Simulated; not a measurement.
# Eu2F4, r2SCAN +U: a self-consistent calculation at fixed positions

Program: an electronic-structure code (development build), plane waves with its own PAW datasets. The cell is a known structure type with other elements put in, at an estimated volume. It was generated, and needn't be a real material.

## Input

Lengths are in Å, energies in eV and positions fractional. Keys for the starting density, mixing and convergence are left out.

```yaml
crystal:
  lattice:
    - [2.99258618, 2.99258618, 0.0]
    - [-2.99258618, 2.99258618, 0.0]
    - [0.0, 0.0, 5.98517237]
  atoms:
    - { symbol: Eu, position: [0.0, 0.0, 0.0], spin: 7.0 }
    - { symbol: Eu, position: [0.5, 0.5, 0.5], spin: 7.0 }
    - { symbol: F, position: [0.5, 0.0, 0.25] }
    - { symbol: F, position: [0.0, 0.5, 0.75] }
    - { symbol: F, position: [0.5, 0.0, 0.75] }
    - { symbol: F, position: [0.0, 0.5, 0.25] }
kpoints:
  mp_grid: { grid: [4, 4, 3], shift: [0.5, 0.5, 0.0] }
magnetization:
  spin_polarized: true
scf:
  occupations: { method: fermi_dirac }
hamiltonian:
  pseudopotentials: { kind: paw }
  xc: r2scan
  hubbard:
    projectors: all-electron-ortho-atomic
    sites: [{ species: Eu, l: f, u_eff: 2.16 }]
basis:
  ecutwfc: 500
```

## Result

- Free energy: -20812.1523 eV per cell, -3468.6920 eV per atom (its zero depends on the PAW datasets)
- Energy extrapolated to zero smearing: -20812.1519 eV per cell
- Valence electrons: 62
- k-points at the start of the run: 6
- Spin: collinear
- Total spin moment of the cell: about 14.0 μB

Electrons near each atom are the smooth valence density's integral over a sphere (radii in Å: Eu 1.40, F 0.96). The spheres may overlap, only waves up to 11 Å⁻¹ are summed, and the values aren't ionic charges. The spin moments are the program's own, from other spheres that don't overlap.

| Atom | Electrons | Spin moment, μB |
|---|---|---|
| Eu 1 | 14.80 | 6.83 |
| Eu 2 | 14.80 | 6.83 |
| F 3 | 6.73 | -0.01 |
| F 4 | 6.73 | -0.01 |
| F 5 | 6.73 | -0.01 |
| F 6 | 6.73 | -0.01 |

Long-wave Fourier components of the smooth valence density, as its integral over the cell times exp(-iG·r), in electrons:

| h k l | d, Å | Re | Im |
|---|---|---|---|
| 1 0 1 | 3.455 | 22.0 | 0.00 |
| 1 0 -1 | 3.455 | 22.0 | 0.00 |
| 0 1 1 | 3.455 | 22.0 | 0.00 |
| 0 1 -1 | 3.455 | 22.0 | 0.00 |
| 0 0 2 | 2.993 | -2.58 | 0.00 |
| 1 1 0 | 2.993 | -2.58 | 0.00 |
| 1 -1 0 | 2.993 | -2.58 | 0.00 |
| 1 1 2 | 2.116 | 30.4 | 0.00 |
| 1 1 -2 | 2.116 | 30.4 | 0.00 |
| 1 -1 2 | 2.116 | 30.4 | 0.00 |
| 1 -1 -2 | 2.116 | 30.4 | 0.00 |
| 2 0 0 | 2.116 | 30.4 | 0.00 |
| 0 2 0 | 2.116 | 30.4 | 0.00 |
| 0 1 3 | 1.805 | 10.2 | 0.00 |

This state isn't known to be the ground state.
